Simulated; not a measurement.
# Se2K3NaO8, PBE: a self-consistent calculation at fixed positions

Program: an electronic-structure code (development build), plane waves with its own PAW datasets. The cell is strained, with displaced atoms. It was generated, and needn't be a real material.

## Input

Lengths are in Å, energies in eV and positions fractional. Keys for the starting density, mixing and convergence are left out.

```yaml
crystal:
  lattice:
    - [6.191661, 0.179678, -0.168006]
    - [-2.940225, 5.055186, 0.075364]
    - [-0.214829, -0.012756, 7.807906]
  atoms:
    - { symbol: Se, position: [0.331683, 0.663229, 0.272253] }
    - { symbol: Se, position: [0.661329, 0.330381, 0.724663] }
    - { symbol: K, position: [0.337541, 0.673559, 0.824671] }
    - { symbol: K, position: [0.669647, 0.335306, 0.175423] }
    - { symbol: K, position: [0.002111, 0.000726, 0.499524] }
    - { symbol: Na, position: [0.000737, 0.9997, 0.003124] }
    - { symbol: O, position: [0.332075, 0.662958, 0.481727] }
    - { symbol: O, position: [0.66282, 0.331393, 0.515569] }
    - { symbol: O, position: [0.185192, 0.368341, 0.19627] }
    - { symbol: O, position: [0.636304, 0.820266, 0.195026] }
    - { symbol: O, position: [0.186085, 0.814729, 0.196619] }
    - { symbol: O, position: [0.372299, 0.183691, 0.801245] }
    - { symbol: O, position: [0.8141, 0.631004, 0.802487] }
    - { symbol: O, position: [0.818455, 0.182579, 0.803549] }
kpoints:
  mp_grid: { grid: [4, 4, 3], shift: [0.5, 0.0, 0.5] }
magnetization:
  spin_polarized: false
scf:
  occupations: { method: fermi_dirac }
  lower_state_search: "off"
hamiltonian:
  pseudopotentials: { kind: paw }
  xc: pbe
basis:
  ecutwfc: 420
```

## Result

- Free energy: -21576.8053 eV per cell, -1541.2004 eV per atom (its zero depends on the PAW datasets)
- Energy extrapolated to zero smearing: -21576.8053 eV per cell
- Valence electrons: 116
- k-points at the start of the run: 24
- Spin: not polarised

Electrons near each atom are the smooth valence density's integral over a sphere (radii in Å: Se 1.40, K 1.40, Na 1.40, O 0.95). The spheres may overlap, only waves up to 11 Å⁻¹ are summed, and the values aren't ionic charges.

| Atom | Electrons |
|---|---|
| Se 1 | 18.07 |
| Se 2 | 17.98 |
| K 3 | 7.82 |
| K 4 | 7.82 |
| K 5 | 7.78 |
| Na 6 | 8.25 |
| O 7 | 5.77 |
| O 8 | 5.77 |
| O 9 | 5.80 |
| O 10 | 5.62 |
| O 11 | 5.82 |
| O 12 | 5.70 |
| O 13 | 5.76 |
| O 14 | 5.75 |

Long-wave Fourier components of the smooth valence density, as its integral over the cell times exp(-iG·r), in electrons:

| h k l | d, Å | Re | Im |
|---|---|---|---|
| 0 0 1 | 7.799 | 3.10 | -0.26 |
| 1 0 0 | 5.438 | -10.3 | -0.17 |
| 1 -1 0 | 5.161 | -9.44 | -0.03 |
| 0 1 0 | 5.138 | -9.41 | -0.21 |
| 1 0 -1 | 4.566 | 29.4 | 1.07 |
| 1 -1 -1 | 4.396 | -18.4 | 0.47 |
| 1 0 1 | 4.362 | -17.7 | -0.76 |
| 0 1 -1 | 4.293 | -17.4 | -0.03 |
| 0 1 1 | 4.289 | 29.1 | 1.11 |
| 1 -1 1 | 4.217 | 28.9 | 0.32 |
| 0 0 2 | 3.900 | -31.0 | -0.76 |
| 1 0 -2 | 3.244 | 12.2 | 0.17 |
| 1 -1 -2 | 3.181 | 28.4 | 0.17 |
| 0 1 -2 | 3.108 | 27.9 | 0.11 |

This state isn't known to be the ground state.
